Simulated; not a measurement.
# GeRbI3, r2SCAN with spin-orbit coupling: a self-consistent calculation at fixed positions

Program: an electronic-structure code (development build), plane waves with its own PAW datasets. The cell is strained, with displaced atoms. It was generated, and needn't be a real material.

## Input

Lengths are in Å, energies in eV and positions fractional. Keys for the starting density, mixing and convergence are left out.

```yaml
crystal:
  lattice:
    - [5.863558, 0.051718, 0.141219]
    - [0.051718, 6.211503, 0.006934]
    - [0.141219, 0.006934, 6.128396]
  atoms:
    - { symbol: Ge, position: [0.058808, 0.035519, 0.989133] }
    - { symbol: Rb, position: [0.471014, 0.534979, 0.45499] }
    - { symbol: I, position: [0.508593, 0.99521, 0.025504] }
    - { symbol: I, position: [0.060489, 0.53345, 0.984641] }
    - { symbol: I, position: [0.957618, 0.013883, 0.466873] }
kpoints:
  mp_grid: { grid: [3, 3, 3], shift: [0.0, 0.0, 0.0] }
magnetization:
  noncollinear: true
  spin_orbit: true
scf:
  occupations: { method: fermi_dirac }
hamiltonian:
  pseudopotentials: { kind: paw_fr }
  xc: r2scan
basis:
  ecutwfc: 500
```

## Result

- Free energy: -30126.3858 eV per cell, -6025.2772 eV per atom (its zero depends on the PAW datasets)
- Energy extrapolated to zero smearing: -30126.3858 eV per cell
- Valence electrons: 74
- k-points at the start of the run: 14
- Spin: spinor wavefunctions, with every site's spin moment under 0.01 μB

Electrons near each atom are the smooth valence density's integral over a sphere (radii in Å: Ge 1.40, Rb 1.40, I 1.40). The spheres may overlap, only waves up to 11 Å⁻¹ are summed, and the values aren't ionic charges.

| Atom | Electrons |
|---|---|
| Ge 1 | 12.45 |
| Rb 2 | 7.43 |
| I 3 | 15.13 |
| I 4 | 15.09 |
| I 5 | 15.07 |

Long-wave Fourier components of the smooth valence density, as the integral over the cell of the density times exp(-iG·r), in electrons:

| h k l | d, Å | Re | Im |
|---|---|---|---|
| 0 1 0 | 6.211 | 20.3 | 1.05 |
| 0 0 1 | 6.123 | 20.4 | -5.12 |
| 1 0 0 | 5.858 | 17.7 | -6.48 |
| 0 1 1 | 4.364 | 3.96 | -3.15 |
| 0 1 -1 | 4.357 | 3.76 | 4.10 |
| 1 0 1 | 4.336 | 4.14 | -7.49 |
| 1 1 0 | 4.298 | 4.17 | 3.33 |
| 1 -1 0 | 4.226 | 2.88 | 8.33 |
| 1 0 -1 | 4.137 | 1.63 | -13.2 |
| 1 1 1 | 3.579 | -28.2 | -3.21 |
| 1 -1 1 | 3.533 | -25.9 | -6.46 |
| 1 1 -1 | 3.461 | -27.8 | 1.21 |
| 1 -1 -1 | 3.426 | -28.0 | -2.27 |
| 0 2 0 | 3.105 | 42.9 | -11.5 |

This state isn't known to be the ground state.
